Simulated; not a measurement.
# La4PdLiO8, PBE: a self-consistent calculation at fixed positions

Program: an electronic-structure code (development build), plane waves with its own PAW datasets. The cell is a known structure type with other elements put in, then strained and with its atoms displaced. It was generated, and needn't be a real material.

## Input

Lengths are in Å, energies in eV and positions fractional. Keys for the starting density, mixing and convergence are left out.

```yaml
crystal:
  lattice:
    - [-5.270378, -0.006823, 0.012721]
    - [-0.006822, -5.13044, -0.048254]
    - [-0.012521, 2.625659, 6.604905]
  atoms:
    - { symbol: La, position: [0.019329, 0.330199, 0.704717] }
    - { symbol: La, position: [0.025459, 0.636639, 0.270988] }
    - { symbol: La, position: [0.477605, 0.850972, 0.703006] }
    - { symbol: La, position: [0.535969, 0.137542, 0.287165] }
    - { symbol: Pd, position: [0.998499, 0.007624, 0.008762] }
    - { symbol: Li, position: [0.477135, 0.486798, 0.978797] }
    - { symbol: O, position: [0.738057, 0.749445, 0.995322] }
    - { symbol: O, position: [0.249895, 0.227733, 0.033526] }
    - { symbol: O, position: [0.761478, 0.231251, 0.035623] }
    - { symbol: O, position: [0.22089, 0.772708, 0.019412] }
    - { symbol: O, position: [0.036196, 0.187854, 0.372341] }
    - { symbol: O, position: [0.983955, 0.821911, 0.634215] }
    - { symbol: O, position: [0.498384, 0.703919, 0.37378] }
    - { symbol: O, position: [0.498372, 0.314985, 0.633952] }
kpoints:
  mp_grid: { grid: [4, 4, 3], shift: [0.5, 0.0, 0.5] }
magnetization:
  spin_polarized: false
scf:
  occupations: { method: fermi_dirac }
  lower_state_search: "off"
hamiltonian:
  pseudopotentials: { kind: paw }
  xc: pbe
basis:
  ecutwfc: 420
```

## Result

- Free energy: -36729.2530 eV per cell, -2623.5181 eV per atom (its zero depends on the PAW datasets)
- Energy extrapolated to zero smearing: -36729.1663 eV per cell
- Valence electrons: 113
- k-points at the start of the run: 24
- Spin: not polarised

Electrons near each atom are the smooth valence density's integral over a sphere (radii in Å: La 1.40, Pd 1.40, Li 1.40, O 0.95). The spheres may overlap, only waves up to 11 Å⁻¹ are summed, and the values aren't ionic charges.

| Atom | Electrons |
|---|---|
| La 1 | 8.32 |
| La 2 | 8.32 |
| La 3 | 8.33 |
| La 4 | 8.36 |
| Pd 5 | 20.05 |
| Li 6 | 3.87 |
| O 7 | 5.76 |
| O 8 | 5.92 |
| O 9 | 5.98 |
| O 10 | 5.94 |
| O 11 | 5.69 |
| O 12 | 5.64 |
| O 13 | 5.69 |
| O 14 | 5.67 |

Long-wave Fourier components of the smooth valence density, as its integral over the cell times exp(-iG·r), in electrons:

| h k l | d, Å | Re | Im |
|---|---|---|---|
| 0 0 1 | 6.580 | 17.7 | -3.66 |
| 1 0 0 | 5.270 | 13.7 | -2.42 |
| 0 1 -1 | 4.810 | 14.4 | 0.81 |
| 0 1 0 | 4.750 | 16.0 | -1.22 |
| 1 0 1 | 4.123 | 13.4 | -0.58 |
| 1 0 -1 | 4.104 | 13.4 | 2.10 |
| 1 1 -1 | 3.554 | 9.95 | 1.15 |
| 1 -1 1 | 3.551 | 10.5 | 1.77 |
| 1 1 0 | 3.536 | 10.2 | -0.84 |
| 1 -1 0 | 3.521 | 10.4 | 1.98 |
| 0 1 -2 | 3.365 | 14.8 | 2.26 |
| 0 1 1 | 3.304 | 10.0 | -1.05 |
| 0 0 2 | 3.290 | 14.4 | -7.41 |
| 1 -1 2 | 2.839 | 10.4 | 0.24 |

This state isn't known to be the ground state.
